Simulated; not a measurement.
# Mn2S4Cs4, PBE: a self-consistent calculation at fixed positions

Program: an electronic-structure code (development build), plane waves with its own PAW datasets. The cell is strained, with displaced atoms. It was generated, and needn't be a real material.

## Input

Lengths are in Å, energies in eV and positions fractional. Keys for the starting density, mixing and convergence are left out.

```yaml
crystal:
  lattice:
    - [-0.047482, -0.184222, 6.42754]
    - [7.534339, -0.031194, -0.056181]
    - [3.762588, 7.021118, -3.439768]
  atoms:
    - { symbol: Mn, position: [0.233172, 0.024734, 0.972765] }
    - { symbol: Mn, position: [0.747331, 0.007256, 0.961624] }
    - { symbol: S, position: [0.907829, 0.2948, 0.792988] }
    - { symbol: S, position: [0.075945, 0.71773, 0.192871] }
    - { symbol: S, position: [0.609245, 0.091532, 0.192327] }
    - { symbol: S, position: [0.36482, 0.896049, 0.800969] }
    - { symbol: Cs, position: [0.136856, 0.184233, 0.323264] }
    - { symbol: Cs, position: [0.757613, 0.81039, 0.682689] }
    - { symbol: Cs, position: [0.270167, 0.48051, 0.688038] }
    - { symbol: Cs, position: [0.656657, 0.498595, 0.282918] }
kpoints:
  mp_grid: { grid: [3, 3, 3], shift: [0.0, 0.5, 0.0] }
magnetization:
  spin_polarized: false
scf:
  occupations: { method: fermi_dirac }
  lower_state_search: "off"
hamiltonian:
  pseudopotentials: { kind: paw }
  xc: pbe
basis:
  ecutwfc: 420
```

## Result

- Free energy: -34092.8506 eV per cell, -3409.2851 eV per atom (its zero depends on the PAW datasets)
- Energy extrapolated to zero smearing: -34092.5893 eV per cell
- Valence electrons: 90
- k-points at the start of the run: 14
- Spin: not polarised

Electrons near each atom are the smooth valence density's integral over a sphere (radii in Å: Mn 1.40, S 1.32, Cs 1.40). The spheres may overlap, only waves up to 11 Å⁻¹ are summed, and the values aren't ionic charges.

| Atom | Electrons |
|---|---|
| Mn 1 | 14.12 |
| Mn 2 | 14.05 |
| S 3 | 5.29 |
| S 4 | 5.20 |
| S 5 | 5.19 |
| S 6 | 5.24 |
| Cs 7 | 6.70 |
| Cs 8 | 6.70 |
| Cs 9 | 6.72 |
| Cs 10 | 6.70 |

Long-wave Fourier components of the smooth valence density, as its integral over the cell times exp(-iG·r), in electrons:

| h k l | d, Å | Re | Im |
|---|---|---|---|
| 0 0 1 | 6.936 | 23.8 | 5.55 |
| 0 1 0 | 6.645 | 24.9 | -3.10 |
| 0 1 1 | 6.596 | 24.2 | 3.51 |
| 1 0 -1 | 5.957 | -1.31 | 0.83 |
| 1 0 0 | 5.703 | 2.75 | 0.46 |
| 1 -1 -1 | 4.923 | 7.58 | -1.02 |
| 1 1 0 | 4.850 | -3.78 | -1.87 |
| 1 -1 -2 | 4.089 | 3.26 | -3.03 |
| 1 1 -1 | 4.069 | 2.22 | 4.15 |
| 0 1 -1 | 3.957 | 29.5 | -6.31 |
| 1 -1 0 | 3.944 | 1.76 | 3.01 |
| 0 1 2 | 3.925 | 31.7 | 8.63 |
| 1 1 1 | 3.886 | 1.89 | -3.15 |
| 1 0 -2 | 3.858 | -0.23 | -3.51 |

This state isn't known to be the ground state.
